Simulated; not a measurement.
# In2Ho4, PBE: a self-consistent calculation at fixed positions

Program: an electronic-structure code (development build), plane waves with its own PAW datasets. The cell matches entry 1541159 of the Crystallography Open Database, at 1.004 times its volume per atom.

## Input

Lengths are in Å, energies in eV and positions fractional. Keys for the starting density, mixing and convergence are left out.

```yaml
crystal:
  lattice:
    - [5.30771368, 0.0, 0.0]
    - [-2.65385684, 4.59661024, 0.0]
    - [0.0, 0.0, 6.63764647]
  atoms:
    - { symbol: In, position: [0.3333, 0.6667, 0.25] }
    - { symbol: In, position: [0.6666, 0.3333, 0.75] }
    - { symbol: Ho, position: [0.0, 0.0, 0.0] }
    - { symbol: Ho, position: [0.0, 0.0, 0.5] }
    - { symbol: Ho, position: [0.3333, 0.6667, 0.75] }
    - { symbol: Ho, position: [0.6666, 0.3333, 0.25] }
kpoints:
  mp_grid: { grid: [4, 4, 3], shift: [0.0, 0.0, 0.5] }
magnetization:
  spin_polarized: true
scf:
  occupations: { method: fermi_dirac, width: 0.044 }
hamiltonian:
  pseudopotentials: { kind: paw }
  xc: pbe
basis:
  ecutwfc: 420
```

## Result

- Free energy: -56475.1056 eV per cell, -9412.5176 eV per atom (its zero depends on the PAW datasets)
- Energy extrapolated to zero smearing: -56475.0505 eV per cell
- Valence electrons: 110
- k-points at the start of the run: 26 (the crystal's symmetry wasn't imposed)
- Spin: collinear
- Total spin moment of the cell: about 14.4 μB

Electrons near each atom are the smooth valence density's integral over a sphere (radii in Å: In 1.40, Ho 1.40). The spheres may overlap, only waves up to 11 Å⁻¹ are summed, and the values aren't ionic charges. The spin moments are the program's own, from other spheres that don't overlap.

| Atom | Electrons | Spin moment, μB |
|---|---|---|
| In 1 | 11.62 | 0.00 |
| In 2 | 11.62 | 0.00 |
| Ho 3 | 18.89 | 3.52 |
| Ho 4 | 18.89 | 3.52 |
| Ho 5 | 18.91 | 3.58 |
| Ho 6 | 18.91 | 3.58 |

Long-wave Fourier components of the smooth valence density, as its integral over the cell times exp(-iG·r), in electrons:

| h k l | d, Å | Re | Im |
|---|---|---|---|
| 1 0 0 | 4.597 | 6.73 | -0.01 |
| 1 -1 0 | 4.597 | 6.73 | 0.00 |
| 0 1 0 | 4.597 | 6.74 | 0.00 |
| 1 0 1 | 3.779 | 11.0 | 0.00 |
| 1 0 -1 | 3.779 | -11.0 | 0.00 |
| 1 -1 1 | 3.779 | -11.0 | 0.00 |
| 1 -1 -1 | 3.779 | 11.0 | 0.00 |
| 0 1 1 | 3.779 | -11.0 | 0.00 |
| 0 1 -1 | 3.779 | 11.0 | 0.00 |
| 0 0 2 | 3.319 | -16.6 | 0.00 |
| 1 0 2 | 2.691 | 44.1 | 0.00 |
| 1 0 -2 | 2.691 | 44.1 | 0.01 |
| 1 -1 2 | 2.691 | 44.1 | 0.00 |
| 1 -1 -2 | 2.691 | 44.1 | 0.00 |

This state isn't known to be the ground state. An open f shell has many self-consistent states, and a run often ends in a higher one.
